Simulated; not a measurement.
# Li4La4Ti4O16F, a composed functional: a self-consistent calculation at fixed positions

Program: an electronic-structure code (development build), plane waves with its own PAW datasets. The cell is a crystal's, with a point defect. It was generated, and needn't be a real material.

## Input

Lengths are in Å, energies in eV and positions fractional. Keys for the starting density, mixing and convergence are left out.

```yaml
crystal:
  lattice:
    - [7.647142, 0.002802, -0.000357]
    - [0.001401, 3.824162, 0.001057]
    - [3.823, 0.004788, 12.25621]
  atoms:
    - { symbol: Li, position: [0.002754, 0.012488, 0.995183] }
    - { symbol: Li, position: [0.48948, 0.986942, 0.000182] }
    - { symbol: Li, position: [0.251615, 0.505436, 0.997969] }
    - { symbol: Li, position: [0.745473, 0.497963, 0.999269] }
    - { symbol: La, position: [0.320237, 0.49772, 0.372581] }
    - { symbol: La, position: [0.813347, 0.504383, 0.378421] }
    - { symbol: La, position: [0.441453, 0.99765, 0.618783] }
    - { symbol: La, position: [0.942544, 0.997654, 0.619239] }
    - { symbol: Ti, position: [0.106937, 0.489204, 0.801061] }
    - { symbol: Ti, position: [0.599016, 0.504733, 0.78932] }
    - { symbol: Ti, position: [0.156816, 0.003134, 0.203762] }
    - { symbol: Ti, position: [0.642619, 0.997319, 0.20511] }
    - { symbol: O, position: [0.11384, 0.000516, 0.759916] }
    - { symbol: O, position: [0.618563, 0.003196, 0.753945] }
    - { symbol: O, position: [0.364754, 0.506093, 0.762239] }
    - { symbol: O, position: [0.870209, 0.497161, 0.755731] }
    - { symbol: O, position: [0.129446, 0.487295, 0.237021] }
    - { symbol: O, position: [0.620718, 0.498248, 0.242825] }
    - { symbol: O, position: [0.373915, 0.99755, 0.243872] }
    - { symbol: O, position: [0.874383, 0.006277, 0.244195] }
    - { symbol: O, position: [0.210095, 0.48786, 0.583857] }
    - { symbol: O, position: [0.70107, 0.50652, 0.582488] }
    - { symbol: O, position: [0.032181, 0.995753, 0.419979] }
    - { symbol: O, position: [0.543285, 0.007748, 0.417663] }
    - { symbol: O, position: [0.038309, 0.510839, 0.939881] }
    - { symbol: O, position: [0.53307, 0.507188, 0.942365] }
    - { symbol: O, position: [0.225379, 0.985665, 0.055861] }
    - { symbol: O, position: [0.714467, 0.985782, 0.063068] }
    - { symbol: F, position: [0.326046, 0.959396, 0.8743] }
kpoints:
  mp_grid: { grid: [3, 5, 2], shift: [0.5, 0.0, 0.5] }
magnetization:
  spin_polarized: false
scf:
  occupations: { method: fermi_dirac }
  lower_state_search: "off"
hamiltonian:
  pseudopotentials: { kind: paw }
  xc: { exchange: { rpbe: 0.69, b88: 0.31 }, correlation: lda }
basis:
  ecutwfc: 420
```

## Result

- Free energy: -46351.6642 eV per cell, -1598.3332 eV per atom (its zero depends on the PAW datasets)
- Energy extrapolated to zero smearing: -46351.5365 eV per cell
- Valence electrons: 207
- k-points at the start of the run: 15
- Spin: not polarised

Electrons near each atom are the smooth valence density's integral over a sphere (radii in Å: Li 1.40, La 1.40, Ti 1.40, O 0.95, F 0.96). The spheres may overlap, only waves up to 11 Å⁻¹ are summed, and the values aren't ionic charges.

| Atom | Electrons |
|---|---|
| Li 1 | 3.16 |
| Li 2 | 3.38 |
| Li 3 | 3.35 |
| Li 4 | 3.19 |
| La 5 | 8.22 |
| La 6 | 8.19 |
| La 7 | 8.19 |
| La 8 | 8.20 |
| Ti 9 | 12.24 |
| Ti 10 | 11.80 |
| Ti 11 | 12.00 |
| Ti 12 | 12.12 |
| O 13 | 5.76 |
| O 14 | 5.78 |
| O 15 | 5.79 |
| O 16 | 5.75 |
| O 17 | 5.79 |
| O 18 | 5.80 |
| O 19 | 5.84 |
| O 20 | 5.76 |
| O 21 | 5.63 |
| O 22 | 5.65 |
| O 23 | 5.65 |
| O 24 | 5.66 |
| O 25 | 5.83 |
| O 26 | 5.73 |
| O 27 | 5.74 |
| O 28 | 5.78 |
| F 29 | 6.66 |

Long-wave Fourier components of the smooth valence density, as the integral over the cell of the density times exp(-iG·r), in electrons:

| h k l | d, Å | Re | Im |
|---|---|---|---|
| 0 0 1 | 12.256 | 3.70 | 4.68 |
| 1 0 0 | 7.300 | -5.24 | -7.33 |
| 1 0 1 | 7.300 | 2.42 | -7.56 |
| 0 0 2 | 6.128 | -39.8 | 6.68 |
| 1 0 -1 | 5.584 | -6.22 | -5.53 |
| 1 0 2 | 5.583 | 7.72 | -1.34 |
| 1 0 -2 | 4.127 | -5.24 | 1.85 |
| 1 0 3 | 4.127 | 6.75 | 3.90 |
| 0 0 3 | 4.085 | -3.35 | 5.57 |
| 0 1 0 | 3.824 | 5.94 | 2.09 |
| 2 0 1 | 3.824 | -6.07 | 0.28 |
| 0 1 1 | 3.651 | 2.07 | -27.3 |
| 2 0 0 | 3.650 | -2.98 | -29.2 |
| 0 1 -1 | 3.650 | 4.58 | 32.2 |

This state isn't known to be the ground state.
